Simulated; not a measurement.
# SbNi2MgCaH2O2, revPBE: a self-consistent calculation at fixed positions

Program: an electronic-structure code (development build), plane waves with its own PAW datasets. The cell is a stack of two films. It was generated, and needn't be a real material.

## Input

Lengths are in Å, energies in eV and positions fractional. Keys for the starting density, mixing and convergence are left out.

```yaml
crystal:
  lattice:
    - [4.04834, -0.028665, -0.001977]
    - [-0.033516, 4.594275, 0.075449]
    - [-0.003447, 0.112487, 6.647412]
  atoms:
    - { symbol: Sb, position: [0.297228, 0.393168, 0.118886] }
    - { symbol: Ni, position: [0.788957, 0.389894, 0.34048], spin: 2.0 }
    - { symbol: Ni, position: [0.283002, 0.881893, 0.329553], spin: 2.0 }
    - { symbol: Mg, position: [0.79377, 0.888437, 0.115568] }
    - { symbol: Ca, position: [0.879469, 0.49598, 0.880173] }
    - { symbol: H, position: [0.864958, 0.90049, 0.599854] }
    - { symbol: H, position: [0.365033, 0.071119, 0.721502] }
    - { symbol: O, position: [0.858727, 0.753887, 0.59831] }
    - { symbol: O, position: [0.347446, 0.253084, 0.731942] }
kpoints:
  mp_grid: { grid: [5, 4, 3], shift: [0.0, 0.5, 0.5] }
magnetization:
  spin_polarized: true
scf:
  occupations: { method: methfessel_paxton, width: 0.0639 }
hamiltonian:
  pseudopotentials: { kind: paw }
  xc: revpbe
basis:
  ecutwfc: 420
```

## Result

- Free energy: -23083.2565 eV per cell, -2564.8063 eV per atom (its zero depends on the PAW datasets)
- Energy extrapolated to zero smearing: -23083.2566 eV per cell
- Valence electrons: 85
- k-points at the start of the run: 30
- Spin: collinear, with every site's spin moment under 0.01 μB

Electrons near each atom are the smooth valence density's integral over a sphere (radii in Å: Sb 1.40, Ni 1.38, Mg 1.40, Ca 1.40, H 0.66, O 0.95). The spheres may overlap, only waves up to 11 Å⁻¹ are summed, and the values aren't ionic charges.

| Atom | Electrons |
|---|---|
| Sb 1 | 13.53 |
| Ni 2 | 17.45 |
| Ni 3 | 17.37 |
| Mg 4 | 9.21 |
| Ca 5 | 8.98 |
| H 6 | 2.21 |
| H 7 | 1.45 |
| O 8 | 6.10 |
| O 9 | 5.90 |

Long-wave Fourier components of the smooth valence density, as its integral over the cell times exp(-iG·r), in electrons:

| h k l | d, Å | Re | Im |
|---|---|---|---|
| 0 0 1 | 6.645 | -0.64 | -27.9 |
| 0 1 0 | 4.592 | -9.59 | -1.38 |
| 1 0 0 | 4.048 | 4.86 | 1.56 |
| 0 1 1 | 3.838 | -4.30 | -6.95 |
| 0 1 -1 | 3.720 | -8.22 | -2.61 |
| 1 0 -1 | 3.458 | 3.01 | -4.36 |
| 1 0 1 | 3.456 | -3.28 | 0.05 |
| 0 0 2 | 3.322 | -15.5 | 7.31 |
| 1 -1 0 | 3.058 | -5.20 | -16.7 |
| 1 1 0 | 3.015 | -5.09 | -7.28 |
| 1 -1 -1 | 2.803 | 14.1 | 0.94 |
| 1 1 1 | 2.768 | -22.4 | 0.98 |
| 1 -1 1 | 2.755 | 12.5 | 26.8 |
| 0 1 2 | 2.735 | 1.48 | -0.91 |

This state isn't known to be the ground state.
